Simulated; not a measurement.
# Y2Rb2S4, Hartree-Fock: a self-consistent calculation at fixed positions

Program: an electronic-structure code (development build), plane waves with its own PAW datasets. The cell is strained, with displaced atoms. It was generated, and needn't be a real material.

## Input

Lengths are in Å, energies in eV and positions fractional. Keys for the starting density, mixing and convergence are left out.

```yaml
crystal:
  lattice:
    - [6.312453, 3.594009, -0.059765]
    - [-1.955939, 3.337298, -0.031933]
    - [-2.056225, 0.985161, 7.680092]
  atoms:
    - { symbol: "Y", position: [0.232998, 0.210229, 0.514773] }
    - { symbol: "Y", position: [0.754347, 0.799201, 0.452104] }
    - { symbol: Rb, position: [0.952462, 0.955512, 0.007555] }
    - { symbol: Rb, position: [0.511326, 0.517923, 0.953341] }
    - { symbol: S, position: [0.100482, 0.572798, 0.698365] }
    - { symbol: S, position: [0.598538, 0.164196, 0.706051] }
    - { symbol: S, position: [0.367635, 0.894626, 0.257442] }
    - { symbol: S, position: [0.858565, 0.332644, 0.301914] }
kpoints:
  mp_grid: { grid: [2, 3, 1], shift: [0, 0, 0] }
magnetization:
  spin_polarized: false
scf:
  occupations: { method: fermi_dirac }
hamiltonian:
  pseudopotentials: { kind: paw }
  xc: hf
basis:
  ecutwfc: 420
```

## Result

The hybrid ran on the mesh above. Its free energy and density were then corrected to a 3×5×3 mesh, by adding the change that a PBE run showed between the two meshes.

- Free energy: -17631.7785 eV per cell, -2203.9723 eV per atom (its zero depends on the PAW datasets)
- Valence electrons: 64
- k-points at the start of the run: 4
- Spin: not polarised

Electrons near each atom are the smooth valence density's integral over a sphere (radii in Å: Y 1.40, Rb 1.40, S 1.32). The spheres may overlap, only waves up to 11 Å⁻¹ are summed, and the values aren't ionic charges.

| Atom | Electrons |
|---|---|
| Y 1 | 8.58 |
| Y 2 | 8.75 |
| Rb 3 | 7.49 |
| Rb 4 | 7.54 |
| S 5 | 5.50 |
| S 6 | 5.46 |
| S 7 | 5.35 |
| S 8 | 5.70 |

Long-wave Fourier components of the smooth valence density, as the integral over the cell of the density times exp(-iG·r), in electrons:

| h k l | d, Å | Re | Im |
|---|---|---|---|
| 0 0 1 | 7.684 | -8.38 | -0.20 |
| 1 0 0 | 7.156 | 0.43 | 2.89 |
| 1 0 -1 | 5.753 | -5.19 | 3.81 |
| 1 0 1 | 4.839 | 0.79 | -0.17 |
| 0 0 2 | 3.842 | 8.30 | 3.27 |
| 0 1 0 | 3.765 | 3.01 | -0.60 |
| 0 1 1 | 3.736 | 0.64 | -1.03 |
| 1 0 -2 | 3.657 | 8.74 | 3.65 |
| 2 0 0 | 3.578 | -1.62 | 1.45 |
| 2 0 -1 | 3.480 | 6.38 | -1.79 |
| 1 -1 -1 | 3.391 | 0.35 | -0.79 |
| 1 1 0 | 3.370 | -2.38 | 1.53 |
| 1 -1 0 | 3.295 | 8.06 | 0.33 |
| 1 1 1 | 3.238 | 8.14 | 1.44 |

This state isn't known to be the ground state.
